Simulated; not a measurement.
# TeCu2NaO6, PBE: a self-consistent calculation at fixed positions

Program: an electronic-structure code (development build), plane waves with its own PAW datasets. The cell is a crystal's, with a point defect. It was generated, and needn't be a real material.

## Input

Lengths are in Å, energies in eV and positions fractional. Keys for the starting density, mixing and convergence are left out.

```yaml
crystal:
  lattice:
    - [2.849433, 4.399766, -0.003873]
    - [2.754739, -4.337483, -0.06249]
    - [2.411158, -0.010633, -5.473738]
  atoms:
    - { symbol: Te, position: [0.988879, 0.001172, 0.999934] }
    - { symbol: Cu, position: [0.663879, 0.329074, 0.996362] }
    - { symbol: Cu, position: [0.349422, 0.660631, 0.997507] }
    - { symbol: Na, position: [0.841483, 0.199004, 0.497296] }
    - { symbol: O, position: [0.35726, 0.014054, 0.786148] }
    - { symbol: O, position: [0.952785, 0.633395, 0.220015] }
    - { symbol: O, position: [0.643652, 0.973389, 0.196974] }
    - { symbol: O, position: [0.060616, 0.370818, 0.766802] }
    - { symbol: O, position: [0.764838, 0.74924, 0.850799] }
    - { symbol: O, position: [0.256572, 0.26082, 0.155114] }
kpoints:
  mp_grid: { grid: [4, 4, 4], shift: [0.0, 0.5, 0.5] }
magnetization:
  spin_polarized: false
scf:
  occupations: { method: fermi_dirac }
  lower_state_search: "off"
hamiltonian:
  pseudopotentials: { kind: paw }
  xc: pbe
basis:
  ecutwfc: 420
```

## Result

- Free energy: -25114.3890 eV per cell, -2511.4389 eV per atom (its zero depends on the PAW datasets)
- Energy extrapolated to zero smearing: -25114.3056 eV per cell
- Valence electrons: 99
- k-points at the start of the run: 32
- Spin: not polarised

Electrons near each atom are the smooth valence density's integral over a sphere (radii in Å: Te 1.40, Cu 1.40, Na 1.40, O 0.95). The spheres may overlap, only waves up to 11 Å⁻¹ are summed, and the values aren't ionic charges.

| Atom | Electrons |
|---|---|
| Te 1 | 15.33 |
| Cu 2 | 18.99 |
| Cu 3 | 19.04 |
| Na 4 | 8.43 |
| O 5 | 5.60 |
| O 6 | 5.63 |
| O 7 | 5.73 |
| O 8 | 5.64 |
| O 9 | 5.76 |
| O 10 | 5.68 |

Long-wave Fourier components of the smooth valence density, as its integral over the cell times exp(-iG·r), in electrons:

| h k l | d, Å | Re | Im |
|---|---|---|---|
| 0 0 1 | 5.444 | 50.2 | 0.65 |
| 1 0 0 | 4.455 | 1.49 | 7.47 |
| 1 -1 0 | 4.367 | -6.74 | 7.78 |
| 0 1 0 | 4.356 | 0.45 | -7.22 |
| 1 0 1 | 4.268 | -7.79 | -4.06 |
| 0 1 1 | 4.225 | -5.25 | 7.10 |
| 1 -1 -1 | 3.430 | 4.81 | -3.25 |
| 1 -1 1 | 3.384 | 4.36 | -4.18 |
| 1 0 -1 | 2.970 | -12.9 | -3.61 |
| 0 1 -1 | 2.926 | -6.44 | 6.26 |
| 0 1 2 | 2.808 | -10.0 | -7.01 |
| 1 0 2 | 2.808 | -10.5 | 7.57 |
| 1 1 1 | 2.797 | 32.1 | 3.24 |
| 0 0 2 | 2.722 | 24.7 | 0.00 |

This state isn't known to be the ground state.
